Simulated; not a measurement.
# Br6Al2, a composed functional: a self-consistent calculation at fixed positions

Program: an electronic-structure code (development build), plane waves with its own PAW datasets. The cell is a known structure type with other elements put in, at an estimated volume. It was generated, and needn't be a real material.

## Input

Lengths are in Å, energies in eV and positions fractional. Keys for the starting density, mixing and convergence are left out.

```yaml
crystal:
  lattice:
    - [3.162503, 5.472618, 0.0]
    - [3.162503, -5.472618, 0.0]
    - [2.059135, 0.0, -6.244527]
  atoms:
    - { symbol: Br, position: [0.42689, 0.06951, 0.2248] }
    - { symbol: Br, position: [0.93049, 0.57311, 0.7752] }
    - { symbol: Br, position: [0.57311, 0.93049, 0.7752] }
    - { symbol: Br, position: [0.06951, 0.42689, 0.2248] }
    - { symbol: Br, position: [0.2147, 0.2147, 0.7737] }
    - { symbol: Br, position: [0.7853, 0.7853, 0.2263] }
    - { symbol: Al, position: [0.1662, 0.8338, 0.0] }
    - { symbol: Al, position: [0.8338, 0.1662, 0.0] }
kpoints:
  mp_grid: { grid: [4, 4, 3], shift: [0.5, 0.5, 0.0] }
magnetization:
  spin_polarized: false
scf:
  occupations: { method: fermi_dirac }
  lower_state_search: "off"
hamiltonian:
  pseudopotentials: { kind: paw }
  xc: { exchange: r2scan, correlation: pbesol }
basis:
  ecutwfc: 500
```

## Result

- Free energy: -17889.9441 eV per cell, -2236.2430 eV per atom (its zero depends on the PAW datasets)
- Energy extrapolated to zero smearing: -17889.9441 eV per cell
- Valence electrons: 48
- k-points at the start of the run: 16
- Spin: not polarised

Electrons near each atom are the smooth valence density's integral over a sphere (radii in Å: Br 1.40, Al 1.40). The spheres may overlap, only waves up to 11 Å⁻¹ are summed, and the values aren't ionic charges.

| Atom | Electrons |
|---|---|
| Br 1 | 6.22 |
| Br 2 | 6.22 |
| Br 3 | 6.22 |
| Br 4 | 6.22 |
| Br 5 | 6.22 |
| Br 6 | 6.22 |
| Al 7 | 2.19 |
| Al 8 | 2.19 |

Long-wave Fourier components of the smooth valence density, as the integral over the cell of the density times exp(-iG·r), in electrons:

| h k l | d, Å | Re | Im |
|---|---|---|---|
| 0 0 1 | 6.245 | 9.09 | 0.00 |
| 1 -1 0 | 5.473 | -4.26 | 0.00 |
| 0 1 0 | 5.266 | 3.94 | 0.00 |
| 1 0 0 | 5.266 | 3.94 | 0.00 |
| 0 1 1 | 4.714 | 2.69 | 0.00 |
| 1 0 1 | 4.714 | 2.69 | 0.00 |
| 1 -1 1 | 4.116 | -1.41 | 0.00 |
| 1 -1 -1 | 4.116 | -1.41 | 0.00 |
| 0 1 -1 | 3.571 | 0.14 | 0.00 |
| 1 0 -1 | 3.571 | 0.14 | 0.00 |
| 0 0 2 | 3.122 | -16.5 | 0.00 |
| 1 -2 0 | 3.118 | 0.34 | 0.00 |
| 2 -1 0 | 3.118 | 0.34 | 0.00 |
| 1 1 1 | 3.114 | 0.44 | 0.00 |

This state isn't known to be the ground state.
